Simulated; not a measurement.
# RhTe2, PBE: a self-consistent calculation at fixed positions

Program: an electronic-structure code (development build), plane waves with its own PAW datasets. The cell is a known structure type with other elements put in, then strained and with its atoms displaced. It was generated, and needn't be a real material.

## Input

Lengths are in Å, energies in eV and positions fractional. Keys for the starting density, mixing and convergence are left out.

```yaml
crystal:
  lattice:
    - [3.404675, 2.105632, -0.00261]
    - [3.398408, -2.095417, 0.006679]
    - [0.00031, 0.010673, -4.789346]
  atoms:
    - { symbol: Rh, position: [0.022341, 0.0285, 0.010045] }
    - { symbol: Te, position: [0.704653, 0.682715, 0.693862] }
    - { symbol: Te, position: [0.290024, 0.301915, 0.282102] }
kpoints:
  mp_grid: { grid: [5, 5, 4], shift: [0.0, 0.5, 0.0] }
magnetization:
  spin_polarized: false
scf:
  occupations: { method: fermi_dirac }
  lower_state_search: "off"
hamiltonian:
  pseudopotentials: { kind: paw }
  xc: pbe
basis:
  ecutwfc: 420
```

## Result

- Free energy: -20362.5424 eV per cell, -6787.5141 eV per atom (its zero depends on the PAW datasets)
- Energy extrapolated to zero smearing: -20362.5204 eV per cell
- Valence electrons: 49
- k-points at the start of the run: 51
- Spin: not polarised

Electrons near each atom are the smooth valence density's integral over a sphere (radii in Å: Rh 1.40, Te 1.40). The spheres may overlap, only waves up to 11 Å⁻¹ are summed, and the values aren't ionic charges.

| Atom | Electrons |
|---|---|
| Rh 1 | 16.49 |
| Te 2 | 14.11 |
| Te 3 | 14.32 |

Long-wave Fourier components of the smooth valence density, as its integral over the cell times exp(-iG·r), in electrons:

| h k l | d, Å | Re | Im |
|---|---|---|---|
| 0 0 1 | 4.789 | 7.15 | -1.39 |
| 1 0 0 | 3.579 | 6.40 | -1.81 |
| 0 1 0 | 3.570 | 4.18 | -2.56 |
| 1 1 0 | 3.401 | -5.26 | -4.82 |
| 1 0 1 | 2.872 | -5.19 | -3.55 |
| 0 1 -1 | 2.868 | 28.1 | -1.70 |
| 1 0 -1 | 2.862 | 28.2 | -1.86 |
| 0 1 1 | 2.857 | -4.14 | -4.27 |
| 1 1 -1 | 2.774 | 3.46 | -2.50 |
| 1 1 1 | 2.772 | 22.8 | -1.87 |
| 0 0 2 | 2.395 | -4.10 | -3.03 |
| 1 -1 0 | 2.100 | 19.9 | -0.12 |
| 2 1 0 | 1.998 | 15.3 | -2.21 |
| 1 0 2 | 1.994 | 15.0 | -0.32 |

This state isn't known to be the ground state.
